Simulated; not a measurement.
# Rb3F6Bi, PBE: a self-consistent calculation at fixed positions

Program: an electronic-structure code (development build), plane waves with its own PAW datasets. The cell is a known structure type with other elements put in, at an estimated volume. It was generated, and needn't be a real material.

## Input

Lengths are in Å, energies in eV and positions fractional. Keys for the starting density, mixing and convergence are left out.

```yaml
crystal:
  lattice:
    - [0.0, 6.65784, 0.0]
    - [6.65784, 0.0, 0.0]
    - [3.32892, 3.32892, -4.807307]
  atoms:
    - { symbol: Rb, position: [0.5, 0.5, 0.0] }
    - { symbol: F, position: [0.21, 0.21, 0.58] }
    - { symbol: F, position: [0.79, 0.79, 0.42] }
    - { symbol: Rb, position: [0.75, 0.25, 0.5] }
    - { symbol: Rb, position: [0.25, 0.75, 0.5] }
    - { symbol: F, position: [0.0, 0.29, 0.0] }
    - { symbol: F, position: [0.29, 0.0, 0.0] }
    - { symbol: F, position: [0.0, 0.71, 0.0] }
    - { symbol: F, position: [0.71, 0.0, 0.0] }
    - { symbol: Bi, position: [0.0, 0.0, 0.0] }
kpoints:
  mp_grid: { grid: [4, 4, 4], shift: [0.0, 0.0, 0.5] }
magnetization:
  spin_polarized: false
scf:
  occupations: { method: fermi_dirac }
  lower_state_search: "off"
hamiltonian:
  pseudopotentials: { kind: paw }
  xc: pbe
basis:
  ecutwfc: 420
```

## Result

- Free energy: -27052.1456 eV per cell, -2705.2146 eV per atom (its zero depends on the PAW datasets)
- Energy extrapolated to zero smearing: -27052.1451 eV per cell
- Valence electrons: 84
- k-points at the start of the run: 11
- Spin: not polarised

Electrons near each atom are the smooth valence density's integral over a sphere (radii in Å: Rb 1.40, F 0.96, Bi 1.40). The spheres may overlap, only waves up to 11 Å⁻¹ are summed, and the values aren't ionic charges.

| Atom | Electrons |
|---|---|
| Rb 1 | 7.44 |
| F 2 | 6.75 |
| F 3 | 6.75 |
| Rb 4 | 7.46 |
| Rb 5 | 7.46 |
| F 6 | 6.81 |
| F 7 | 6.81 |
| F 8 | 6.81 |
| F 9 | 6.81 |
| Bi 10 | 13.96 |

Long-wave Fourier components of the smooth valence density, as its integral over the cell times exp(-iG·r), in electrons:

| h k l | d, Å | Re | Im |
|---|---|---|---|
| 0 1 0 | 5.474 | 18.4 | 0.00 |
| 1 0 0 | 5.474 | 18.4 | 0.00 |
| 0 1 1 | 5.474 | 18.4 | 0.00 |
| 1 0 1 | 5.474 | 18.4 | 0.00 |
| 0 0 1 | 4.807 | 19.4 | 0.00 |
| 1 1 1 | 4.708 | 11.1 | 0.00 |
| 1 -1 0 | 4.708 | 11.1 | 0.00 |
| 1 1 0 | 3.364 | 6.90 | 0.00 |
| 1 -1 1 | 3.364 | 6.90 | 0.00 |
| 1 -1 -1 | 3.364 | 6.90 | 0.00 |
| 1 1 2 | 3.364 | 6.90 | 0.00 |
| 0 2 1 | 3.329 | 36.1 | 0.00 |
| 2 0 1 | 3.329 | 36.1 | 0.00 |
| 0 1 2 | 2.888 | 4.35 | 0.00 |

This state isn't known to be the ground state.
